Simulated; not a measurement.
# AsH, HSE06 with spin-orbit coupling: a self-consistent calculation at fixed positions

Program: an electronic-structure code (development build), plane waves with its own PAW datasets. The cell is a known structure type with other elements put in, then strained and with its atoms displaced. It was generated, and needn't be a real material.

## Input

Lengths are in Å, energies in eV and positions fractional. Keys for the starting density, mixing and convergence are left out.

```yaml
crystal:
  lattice:
    - [0.026682, 2.487359, 2.564763]
    - [2.490685, 0.04259, 2.548855]
    - [2.421283, 2.402049, 0.111993]
  atoms:
    - { symbol: As, position: [0.952751, 0.055257, 0.950821] }
    - { symbol: H, position: [0.528409, 0.494158, 0.506667] }
kpoints:
  mp_grid: { grid: [4, 4, 4], shift: [0, 0, 0] }
magnetization:
  noncollinear: true
  spin_orbit: true
scf:
  occupations: { method: fermi_dirac }
hamiltonian:
  pseudopotentials: { kind: paw_fr }
  xc: hse06
basis:
  ecutwfc: 420
```

## Result

The hybrid ran on the mesh above. Its free energy and density were then corrected to a 6×6×7 mesh, by adding the change that a PBE run showed between the two meshes.

- Free energy: -4870.0843 eV per cell, -2435.0422 eV per atom (its zero depends on the PAW datasets)
- Valence electrons: 16
- k-points at the start of the run: 36
- Spin: spinor wavefunctions, with every site's spin moment under 0.01 μB

Electrons near each atom are the smooth valence density's integral over a sphere (radii in Å: As 1.40, H 0.66). The spheres may overlap, only waves up to 11 Å⁻¹ are summed, and the values aren't ionic charges.

| Atom | Electrons |
|---|---|
| As 1 | 13.48 |
| H 2 | 0.49 |

Long-wave Fourier components of the smooth valence density, as its integral over the cell times exp(-iG·r), in electrons:

| h k l | d, Å | Re | Im |
|---|---|---|---|
| 1 1 1 | 2.902 | 8.78 | 2.60 |
| 1 0 0 | 2.863 | 8.60 | 2.92 |
| 0 1 0 | 2.837 | 8.39 | -3.28 |
| 0 0 1 | 2.732 | 8.30 | 2.86 |
| 1 1 0 | 2.497 | 9.14 | -0.51 |
| 0 1 1 | 2.441 | 8.99 | -0.33 |
| 1 0 1 | 2.421 | 7.43 | 4.67 |
| 2 1 1 | 1.785 | 5.63 | 3.20 |
| 1 2 1 | 1.781 | 6.58 | -0.60 |
| 1 -1 0 | 1.735 | 5.17 | 3.61 |
| 1 0 -1 | 1.712 | 6.32 | -0.11 |
| 1 1 2 | 1.703 | 5.31 | 3.16 |
| 0 1 -1 | 1.694 | 4.99 | -3.61 |
| 2 2 1 | 1.535 | 5.01 | 1.17 |

This state isn't known to be the ground state.
